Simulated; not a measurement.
# Ba4H4I4, r2SCAN: a self-consistent calculation at fixed positions

Program: an electronic-structure code (development build), plane waves with its own PAW datasets. The cell is a slab in vacuum. It was generated, and needn't be a real material.

## Input

Lengths are in Å, energies in eV and positions fractional. Keys for the starting density, mixing and convergence are left out.

```yaml
crystal:
  lattice:
    - [7.85769, 0.0, 0.0]
    - [0.159789, 4.800737, 0.0]
    - [0.0, 0.0, 24.2684411]
  atoms:
    - { symbol: Ba, position: [0.162654, 0.043217, 0.45591657] }
    - { symbol: Ba, position: [0.190576, 0.944974, 0.6449311] }
    - { symbol: Ba, position: [0.841783, 0.481567, 0.36048406] }
    - { symbol: Ba, position: [0.818403, 0.520137, 0.56621952] }
    - { symbol: H, position: [0.025348, 0.020648, 0.35943104] }
    - { symbol: H, position: [0.986921, 0.060315, 0.55120726] }
    - { symbol: H, position: [0.970009, 0.548755, 0.46491968] }
    - { symbol: H, position: [0.018918, 0.506574, 0.64933708] }
    - { symbol: I, position: [0.713359, 0.021716, 0.45060761] }
    - { symbol: I, position: [0.687484, 0.983933, 0.64975089] }
    - { symbol: I, position: [0.291445, 0.491308, 0.35024911] }
    - { symbol: I, position: [0.341036, 0.553791, 0.56530763] }
kpoints:
  mp_grid: { grid: [3, 4, 1], shift: [0.5, 0.0, 0.0] }
magnetization:
  spin_polarized: false
scf:
  occupations: { method: fermi_dirac }
  lower_state_search: "off"
hamiltonian:
  pseudopotentials: { kind: paw }
  xc: r2scan
efield:
  axis: 3
  dipole_correction: true
  amplitude: 0.185
basis:
  ecutwfc: 500
```

## Result

- Free energy: -54047.4738 eV per cell, -4503.9562 eV per atom (its zero depends on the PAW datasets)
- Energy extrapolated to zero smearing: -54047.4738 eV per cell
- Valence electrons: 112
- k-points at the start of the run: 7
- Spin: not polarised

Electrons near each atom are the smooth valence density's integral over a sphere (radii in Å: Ba 1.40, H 0.66, I 1.40). The spheres may overlap, only waves up to 11 Å⁻¹ are summed, and the values aren't ionic charges.

| Atom | Electrons |
|---|---|
| Ba 1 | 7.31 |
| Ba 2 | 7.36 |
| Ba 3 | 7.32 |
| Ba 4 | 7.35 |
| H 5 | 0.63 |
| H 6 | 0.64 |
| H 7 | 0.63 |
| H 8 | 0.64 |
| I 9 | 15.16 |
| I 10 | 15.17 |
| I 11 | 15.12 |
| I 12 | 15.21 |

Long-wave Fourier components of the smooth valence density, as the integral over the cell of the density times exp(-iG·r), in electrons:

| h k l | d, Å | Re | Im |
|---|---|---|---|
| 0 0 1 | 24.268 | -85.2 | 3.12 |
| 0 0 2 | 12.134 | 25.9 | -4.38 |
| 0 0 3 | 8.089 | 22.5 | 3.25 |
| 1 0 0 | 7.853 | -2.77 | 1.09 |
| 1 0 1 | 7.472 | -6.32 | -6.45 |
| 1 0 -1 | 7.472 | 10.1 | 2.54 |
| 1 0 2 | 6.593 | 5.02 | 10.4 |
| 1 0 -2 | 6.593 | -5.04 | -3.08 |
| 0 0 4 | 6.067 | -32.1 | -0.60 |
| 1 0 3 | 5.635 | 8.17 | -10.4 |
| 1 0 -3 | 5.635 | -11.1 | 1.62 |
| 0 0 5 | 4.854 | 11.3 | -2.43 |
| 1 0 4 | 4.801 | -22.8 | 7.00 |
| 1 0 -4 | 4.801 | 26.5 | -0.24 |

This state isn't known to be the ground state.
